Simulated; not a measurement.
# B3N6LiSr4, r2SCAN: a self-consistent calculation at fixed positions

Program: an electronic-structure code (development build), plane waves with its own PAW datasets. The cell is strained, with displaced atoms. It was generated, and needn't be a real material.

## Input

Lengths are in Å, energies in eV and positions fractional. Keys for the starting density, mixing and convergence are left out.

```yaml
crystal:
  lattice:
    - [-3.771755, 3.703585, 3.655502]
    - [3.783341, -3.689014, 3.652519]
    - [3.797893, 3.715153, -3.640932]
  atoms:
    - { symbol: B, position: [0.003644, 0.510098, 0.509412] }
    - { symbol: B, position: [0.505133, 0.997012, 0.497643] }
    - { symbol: B, position: [0.504083, 0.510237, 0.009126] }
    - { symbol: "N", position: [0.997028, 0.331127, 0.311481] }
    - { symbol: "N", position: [0.315945, 0.004044, 0.329678] }
    - { symbol: "N", position: [0.001836, 0.684724, 0.693478] }
    - { symbol: "N", position: [0.674063, 0.997765, 0.673873] }
    - { symbol: "N", position: [0.325118, 0.32035, 0.996104] }
    - { symbol: "N", position: [0.68006, 0.678674, 0.994845] }
    - { symbol: Li, position: [0.98967, 0.992842, 0.992925] }
    - { symbol: Sr, position: [0.485812, 0.502844, 0.502976] }
    - { symbol: Sr, position: [0.504166, 0.99236, 0.008239] }
    - { symbol: Sr, position: [0.997886, 0.994537, 0.498722] }
    - { symbol: Sr, position: [0.000415, 0.495072, 0.002571] }
kpoints:
  mp_grid: { grid: [4, 4, 4], shift: [0.0, 0.5, 0.0] }
magnetization:
  spin_polarized: false
scf:
  occupations: { method: methfessel_paxton, width: 0.156 }
  lower_state_search: "off"
hamiltonian:
  pseudopotentials: { kind: paw }
  xc: r2scan
basis:
  ecutwfc: 500
```

## Result

- Free energy: -17221.5345 eV per cell, -1230.1096 eV per atom (its zero depends on the PAW datasets)
- Energy extrapolated to zero smearing: -17221.5345 eV per cell
- Valence electrons: 82
- k-points at the start of the run: 32
- Spin: not polarised

Electrons near each atom are the smooth valence density's integral over a sphere (radii in Å: B 1.15, N 1.02, Li 1.40, Sr 1.40). The spheres may overlap, only waves up to 11 Å⁻¹ are summed, and the values aren't ionic charges.

| Atom | Electrons |
|---|---|
| B 1 | 4.11 |
| B 2 | 4.63 |
| B 3 | 4.69 |
| N 4 | 5.05 |
| N 5 | 5.10 |
| N 6 | 5.08 |
| N 7 | 5.21 |
| N 8 | 5.15 |
| N 9 | 5.17 |
| Li 10 | 2.73 |
| Sr 11 | 8.09 |
| Sr 12 | 8.08 |
| Sr 13 | 8.08 |
| Sr 14 | 8.10 |

Long-wave Fourier components of the smooth valence density, as the integral over the cell of the density times exp(-iG·r), in electrons:

| h k l | d, Å | Re | Im |
|---|---|---|---|
| 0 0 1 | 5.321 | 1.84 | 0.01 |
| 1 -1 0 | 5.284 | 1.47 | 1.00 |
| 0 1 0 | 5.270 | 1.44 | 1.07 |
| 1 0 -1 | 5.253 | 1.99 | 0.98 |
| 1 0 0 | 5.216 | 1.46 | -0.19 |
| 0 1 -1 | 5.196 | 1.28 | -0.03 |
| 1 -1 -1 | 3.791 | -5.20 | -0.55 |
| 1 -1 1 | 3.709 | -4.70 | 0.85 |
| 1 1 -1 | 3.654 | -4.75 | -1.15 |
| 0 1 1 | 3.077 | -11.2 | -0.03 |
| 1 0 -2 | 3.066 | -11.7 | -0.98 |
| 1 -2 0 | 3.058 | -9.68 | -1.04 |
| 2 -1 -1 | 3.056 | -10.3 | 0.83 |
| 1 0 1 | 3.044 | -9.53 | 0.79 |

This state isn't known to be the ground state.
